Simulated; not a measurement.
# Bi2Zn2I2Se4, PBE: a self-consistent calculation at fixed positions

Program: an electronic-structure code (development build), plane waves with its own PAW datasets. The cell is a known structure type with other elements put in, then strained and with its atoms displaced. It was generated, and needn't be a real material.

## Input

Lengths are in Å, energies in eV and positions fractional. Keys for the starting density, mixing and convergence are left out.

```yaml
crystal:
  lattice:
    - [0.02071, 4.212133, 0.00211]
    - [6.825288, -2.072326, -0.139693]
    - [0.363583, -0.004356, -10.367327]
  atoms:
    - { symbol: Bi, position: [0.27626, 0.567589, 0.295967] }
    - { symbol: Bi, position: [0.713239, 0.424277, 0.683457] }
    - { symbol: Zn, position: [0.010604, 0.023386, 0.498574] }
    - { symbol: Zn, position: [0.992731, 0.017553, 0.992997] }
    - { symbol: I, position: [0.380712, 0.726187, 0.925974] }
    - { symbol: I, position: [0.640425, 0.273091, 0.082234] }
    - { symbol: Se, position: [0.927363, 0.843586, 0.248845] }
    - { symbol: Se, position: [0.059999, 0.147694, 0.753166] }
    - { symbol: Se, position: [0.34709, 0.699639, 0.557547] }
    - { symbol: Se, position: [0.649337, 0.286165, 0.448268] }
kpoints:
  mp_grid: { grid: [5, 3, 2], shift: [0.0, 0.0, 0.0] }
magnetization:
  spin_polarized: false
scf:
  occupations: { method: fermi_dirac }
  lower_state_search: "off"
hamiltonian:
  pseudopotentials: { kind: paw }
  xc: pbe
basis:
  ecutwfc: 420
```

## Result

- Free energy: -68336.9267 eV per cell, -6833.6927 eV per atom (its zero depends on the PAW datasets)
- Energy extrapolated to zero smearing: -68336.9255 eV per cell
- Valence electrons: 152
- k-points at the start of the run: 16
- Spin: not polarised

Electrons near each atom are the smooth valence density's integral over a sphere (radii in Å: Bi 1.40, Zn 1.40, I 1.40, Se 1.40). The spheres may overlap, only waves up to 11 Å⁻¹ are summed, and the values aren't ionic charges.

| Atom | Electrons |
|---|---|
| Bi 1 | 12.61 |
| Bi 2 | 12.66 |
| Zn 3 | 10.77 |
| Zn 4 | 10.89 |
| I 5 | 15.06 |
| I 6 | 15.06 |
| Se 7 | 14.88 |
| Se 8 | 14.94 |
| Se 9 | 14.88 |
| Se 10 | 14.96 |

Long-wave Fourier components of the smooth valence density, as its integral over the cell times exp(-iG·r), in electrons:

| h k l | d, Å | Re | Im |
|---|---|---|---|
| 0 0 1 | 10.358 | -9.75 | -0.39 |
| 0 1 0 | 6.826 | 3.25 | -3.24 |
| 0 1 1 | 5.850 | 21.7 | 3.18 |
| 0 1 -1 | 5.560 | 0.81 | 0.64 |
| 0 0 2 | 5.179 | 12.5 | -2.41 |
| 0 1 2 | 4.240 | 0.42 | 0.90 |
| 1 0 0 | 4.036 | 6.44 | 1.57 |
| 0 1 -2 | 4.020 | 20.5 | -6.71 |
| 1 -1 0 | 4.014 | 4.37 | 4.08 |
| 1 0 1 | 3.780 | 8.07 | 0.56 |
| 1 -1 -1 | 3.765 | 14.0 | 1.37 |
| 1 0 -1 | 3.742 | -6.67 | 0.81 |
| 1 -1 1 | 3.721 | -7.30 | 3.96 |
| 0 0 3 | 3.453 | 4.35 | 4.40 |

This state isn't known to be the ground state.
